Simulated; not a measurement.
# H4S4Hg4Br4, BLYP: a self-consistent calculation at fixed positions

Program: an electronic-structure code (development build), plane waves with its own PAW datasets. The cell is a known structure type with other elements put in, then strained and with its atoms displaced. It was generated, and needn't be a real material.

## Input

Lengths are in Å, energies in eV and positions fractional. Keys for the starting density, mixing and convergence are left out.

```yaml
crystal:
  lattice:
    - [7.702499, -0.030997, 0.030811]
    - [-0.017146, 4.27363, -0.052703]
    - [0.041777, -0.129191, 10.396234]
  atoms:
    - { symbol: H, position: [0.296322, 0.24005, 0.383008] }
    - { symbol: H, position: [0.200055, 0.755136, 0.88647] }
    - { symbol: H, position: [0.802627, 0.25033, 0.110056] }
    - { symbol: H, position: [0.699846, 0.744429, 0.612103] }
    - { symbol: S, position: [0.385739, 0.258812, 0.462606] }
    - { symbol: S, position: [0.130575, 0.748025, 0.958895] }
    - { symbol: S, position: [0.878754, 0.248208, 0.041086] }
    - { symbol: S, position: [0.615829, 0.742765, 0.547786] }
    - { symbol: Hg, position: [0.187084, 0.256598, 0.077175] }
    - { symbol: Hg, position: [0.300748, 0.755751, 0.585904] }
    - { symbol: Hg, position: [0.691611, 0.247088, 0.419572] }
    - { symbol: Hg, position: [0.805879, 0.747025, 0.914774] }
    - { symbol: Br, position: [0.051609, 0.745247, 0.316234] }
    - { symbol: Br, position: [0.445481, 0.251061, 0.822526] }
    - { symbol: Br, position: [0.547053, 0.750362, 0.183505] }
    - { symbol: Br, position: [0.951369, 0.245863, 0.682875] }
kpoints:
  mp_grid: { grid: [3, 4, 2], shift: [0.5, 0.0, 0.0] }
magnetization:
  spin_polarized: false
scf:
  occupations: { method: fermi_dirac }
  lower_state_search: "off"
hamiltonian:
  pseudopotentials: { kind: paw }
  xc: blyp
basis:
  ecutwfc: 420
```

## Result

- Free energy: -70212.3743 eV per cell, -4388.2734 eV per atom (its zero depends on the PAW datasets)
- Energy extrapolated to zero smearing: -70212.3445 eV per cell
- Valence electrons: 136
- k-points at the start of the run: 14
- Spin: not polarised

Electrons near each atom are the smooth valence density's integral over a sphere (radii in Å: H 0.66, S 1.32, Hg 1.40, Br 1.40). The spheres may overlap, only waves up to 11 Å⁻¹ are summed, and the values aren't ionic charges.

| Atom | Electrons |
|---|---|
| H 1 | 1.09 |
| H 2 | 1.34 |
| H 3 | 1.34 |
| H 4 | 1.32 |
| S 5 | 5.90 |
| S 6 | 6.02 |
| S 7 | 6.02 |
| S 8 | 6.00 |
| Hg 9 | 18.55 |
| Hg 10 | 18.48 |
| Hg 11 | 18.50 |
| Hg 12 | 18.45 |
| Br 13 | 5.97 |
| Br 14 | 5.98 |
| Br 15 | 5.97 |
| Br 16 | 5.97 |

Long-wave Fourier components of the smooth valence density, as its integral over the cell times exp(-iG·r), in electrons:

| h k l | d, Å | Re | Im |
|---|---|---|---|
| 0 0 1 | 10.394 | 0.49 | 1.62 |
| 1 0 0 | 7.702 | 0.58 | -0.56 |
| 1 0 1 | 6.212 | 27.5 | -0.48 |
| 1 0 -1 | 6.165 | 26.2 | -0.56 |
| 0 0 2 | 5.197 | 36.6 | 0.02 |
| 1 0 2 | 4.324 | -37.0 | -1.07 |
| 1 0 -2 | 4.292 | 37.3 | 0.14 |
| 0 1 0 | 4.272 | -0.48 | 0.08 |
| 0 1 -1 | 3.986 | 18.6 | -0.63 |
| 0 1 1 | 3.918 | -20.7 | 0.21 |
| 2 0 0 | 3.851 | -32.5 | -1.90 |
| 1 -1 0 | 3.749 | -0.97 | 0.30 |
| 1 1 0 | 3.724 | 0.31 | -0.06 |
| 2 0 1 | 3.620 | -22.0 | -1.60 |

This state isn't known to be the ground state.
